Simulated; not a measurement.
# Pb2Ni2O6, r2SCAN +U: a self-consistent calculation at fixed positions

Program: an electronic-structure code (development build), plane waves with its own PAW datasets. The cell is a known structure type with other elements put in, at an estimated volume. It was generated, and needn't be a real material.

## Input

Lengths are in Å, energies in eV and positions fractional. Keys for the starting density, mixing and convergence are left out.

```yaml
crystal:
  lattice:
    - [3.84534493, 3.84534493, 0.0]
    - [3.84534493, -3.84534493, 0.0]
    - [0.0, 0.0, 4.02324095]
  atoms:
    - { symbol: Pb, position: [0.0, 0.0, 0.0] }
    - { symbol: Pb, position: [0.5, 0.5, 0.0] }
    - { symbol: Ni, position: [0.0, 0.5, 0.5325] }
    - { symbol: Ni, position: [0.5, 0.0, 0.5325] }
    - { symbol: O, position: [0.0, 0.5, 0.096] }
    - { symbol: O, position: [0.5, 0.0, 0.096] }
    - { symbol: O, position: [0.25, 0.25, 0.596] }
    - { symbol: O, position: [0.75, 0.75, 0.596] }
    - { symbol: O, position: [0.25, 0.75, 0.596] }
    - { symbol: O, position: [0.75, 0.25, 0.596] }
kpoints:
  mp_grid: { grid: [4, 4, 5], shift: [0.5, 0.5, 0.0] }
magnetization:
  spin_polarized: true
scf:
  occupations: { method: fermi_dirac }
hamiltonian:
  pseudopotentials: { kind: paw }
  xc: r2scan
  hubbard:
    projectors: all-electron-ortho-atomic
    sites: [{ species: Ni, l: d, u_eff: 6.46 }]
basis:
  ecutwfc: 500
```

## Result

- Free energy: -38932.1579 eV per cell, -3893.2158 eV per atom (its zero depends on the PAW datasets)
- Energy extrapolated to zero smearing: -38932.0661 eV per cell
- Valence electrons: 100
- k-points at the start of the run: 9
- Spin: collinear
- Total spin moment of the cell: about 0.3 μB

Electrons near each atom are the smooth valence density's integral over a sphere (radii in Å: Pb 1.40, Ni 1.38, O 0.95). The spheres may overlap, only waves up to 11 Å⁻¹ are summed, and the values aren't ionic charges. The spin moments are the program's own, from other spheres that don't overlap.

| Atom | Electrons | Spin moment, μB |
|---|---|---|
| Pb 1 | 11.71 | -0.08 |
| Pb 2 | 11.71 | -0.08 |
| Ni 3 | 18.48 | 1.35 |
| Ni 4 | 18.48 | 1.35 |
| O 5 | 5.62 | -0.42 |
| O 6 | 5.62 | -0.42 |
| O 7 | 5.63 | -0.36 |
| O 8 | 5.63 | -0.36 |
| O 9 | 5.63 | -0.36 |
| O 10 | 5.63 | -0.36 |

Long-wave Fourier components of the smooth valence density, as the integral over the cell of the density times exp(-iG·r), in electrons:

| h k l | d, Å | Re | Im |
|---|---|---|---|
| 0 0 1 | 4.023 | -18.9 | 11.8 |
| 1 1 0 | 3.845 | -21.2 | 0.00 |
| 1 -1 0 | 3.845 | -21.2 | 0.00 |
| 1 1 1 | 2.780 | 32.0 | -0.41 |
| 1 1 -1 | 2.780 | 32.0 | 0.41 |
| 1 -1 1 | 2.780 | 32.0 | -0.41 |
| 1 -1 -1 | 2.780 | 32.0 | 0.41 |
| 0 2 0 | 2.719 | 30.4 | 0.00 |
| 2 0 0 | 2.719 | 30.4 | 0.00 |
| 2 0 1 | 2.253 | 5.38 | -7.37 |
| 2 0 -1 | 2.253 | 5.38 | 7.37 |
| 0 2 1 | 2.253 | 5.38 | -7.37 |
| 0 2 -1 | 2.253 | 5.38 | 7.37 |
| 0 0 2 | 2.012 | 34.5 | -25.3 |

This state isn't known to be the ground state.
